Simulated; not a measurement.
# KI2, r2SCAN: a self-consistent calculation at fixed positions

Program: an electronic-structure code (development build), plane waves with its own PAW datasets. The cell is a crystal's, with a point defect. It was generated, and needn't be a real material.

## Input

Lengths are in Å, energies in eV and positions fractional. Keys for the starting density, mixing and convergence are left out.

```yaml
crystal:
  lattice:
    - [-7.159513, 3.6459, 3.580525]
    - [3.571781, -0.045074, 3.609648]
    - [3.533176, 3.559207, -0.006469]
  atoms:
    - { symbol: K, position: [0.013027, 0.010159, 0.009158] }
    - { symbol: I, position: [0.24122, 0.758564, 0.733844] }
    - { symbol: I, position: [0.742196, 0.257411, 0.237124] }
kpoints:
  mp_grid: { grid: [2, 4, 4], shift: [0.0, 0.5, 0.5] }
magnetization:
  spin_polarized: false
scf:
  occupations: { method: fermi_dirac }
  lower_state_search: "off"
hamiltonian:
  pseudopotentials: { kind: paw }
  xc: r2scan
basis:
  ecutwfc: 500
```

## Result

- Free energy: -16600.6985 eV per cell, -5533.5662 eV per atom (its zero depends on the PAW datasets)
- Energy extrapolated to zero smearing: -16600.5687 eV per cell
- Valence electrons: 43
- k-points at the start of the run: 16
- Spin: not polarised

Electrons near each atom are the smooth valence density's integral over a sphere (radii in Å: K 1.40, I 1.40). The spheres may overlap, only waves up to 11 Å⁻¹ are summed, and the values aren't ionic charges.

| Atom | Electrons |
|---|---|
| K 1 | 7.81 |
| I 2 | 15.02 |
| I 3 | 14.98 |

Long-wave Fourier components of the smooth valence density, as its integral over the cell times exp(-iG·r), in electrons:

| h k l | d, Å | Re | Im |
|---|---|---|---|
| 1 0 0 | 8.308 | 8.05 | -0.67 |
| 0 1 0 | 4.360 | 6.52 | -0.39 |
| 0 0 1 | 4.315 | 6.12 | -0.38 |
| 1 -1 -1 | 4.287 | 6.47 | 0.28 |
| 1 -1 0 | 4.181 | -19.0 | -2.72 |
| 2 0 0 | 4.154 | -19.0 | -3.68 |
| 1 0 -1 | 4.122 | -18.9 | 0.83 |
| 0 1 1 | 4.112 | -18.9 | -1.80 |
| 1 1 0 | 3.604 | 29.0 | -0.80 |
| 1 0 1 | 3.592 | 28.7 | 2.51 |
| 2 -1 -1 | 3.566 | 28.8 | 1.21 |
| 2 -1 0 | 3.319 | 5.14 | -0.58 |
| 1 1 1 | 3.282 | 5.02 | -1.12 |
| 2 0 -1 | 3.279 | 5.40 | -0.56 |

This state isn't known to be the ground state.
